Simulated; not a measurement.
# H6Hf3, PBE: a self-consistent calculation at fixed positions

Program: an electronic-structure code (development build), plane waves with its own PAW datasets. The cell is a slab in vacuum. It was generated, and needn't be a real material.

## Input

Lengths are in Å, energies in eV and positions fractional. Keys for the starting density, mixing and convergence are left out.

```yaml
crystal:
  lattice:
    - [3.400464, 0.0, 0.0]
    - [0.484969, 3.200676, 0.0]
    - [0.0, 0.0, 15.770268]
  atoms:
    - { symbol: H, position: [0.584838, 0.114091, 0.120416] }
    - { symbol: H, position: [0.060593, 0.522005, 0.280084] }
    - { symbol: H, position: [0.500008, 0.98089, 0.436806] }
    - { symbol: H, position: [0.111964, 0.624967, 0.12603] }
    - { symbol: H, position: [0.552489, 0.00321, 0.279593] }
    - { symbol: H, position: [0.052358, 0.464736, 0.428069] }
    - { symbol: Hf, position: [0.063257, 0.081747, 0.037043] }
    - { symbol: Hf, position: [0.609797, 0.579434, 0.199703] }
    - { symbol: Hf, position: [0.019734, 0.093867, 0.359383] }
kpoints:
  mp_grid: { grid: [5, 6, 1], shift: [0.5, 0.5, 0.0] }
magnetization:
  spin_polarized: false
scf:
  occupations: { method: methfessel_paxton, width: 0.0137 }
  lower_state_search: "off"
hamiltonian:
  pseudopotentials: { kind: paw }
  xc: pbe
basis:
  ecutwfc: 420
```

## Result

- Free energy: -47259.2055 eV per cell, -5251.0228 eV per atom (its zero depends on the PAW datasets)
- Energy extrapolated to zero smearing: -47259.2054 eV per cell
- Valence electrons: 84
- k-points at the start of the run: 15
- Spin: not polarised

Electrons near each atom are the smooth valence density's integral over a sphere (radii in Å: H 0.66, Hf 1.40). The spheres may overlap, only waves up to 11 Å⁻¹ are summed, and the values aren't ionic charges.

| Atom | Electrons |
|---|---|
| H 1 | 0.72 |
| H 2 | 0.74 |
| H 3 | 0.64 |
| H 4 | 0.71 |
| H 5 | 0.74 |
| H 6 | 0.77 |
| Hf 7 | 23.79 |
| Hf 8 | 24.12 |
| Hf 9 | 24.12 |

Long-wave Fourier components of the smooth valence density, as its integral over the cell times exp(-iG·r), in electrons:

| h k l | d, Å | Re | Im |
|---|---|---|---|
| 0 0 1 | 15.770 | 15.8 | -54.0 |
| 0 0 2 | 7.885 | -3.09 | -1.23 |
| 0 0 3 | 5.257 | 17.8 | -13.4 |
| 0 0 4 | 3.943 | -1.18 | -4.30 |
| 1 0 0 | 3.362 | 20.9 | 2.11 |
| 1 0 1 | 3.288 | 7.93 | -6.10 |
| 1 0 -1 | 3.288 | -7.16 | 2.96 |
| 0 1 0 | 3.201 | 14.6 | -10.1 |
| 0 0 5 | 3.154 | 28.8 | -0.39 |
| 0 1 1 | 3.137 | -0.70 | 0.47 |
| 0 1 -1 | 3.137 | 2.31 | 0.72 |
| 1 0 2 | 3.093 | 27.7 | 3.06 |
| 1 0 -2 | 3.093 | 16.0 | -32.8 |
| 0 1 2 | 2.966 | 33.1 | 3.62 |

This state isn't known to be the ground state.
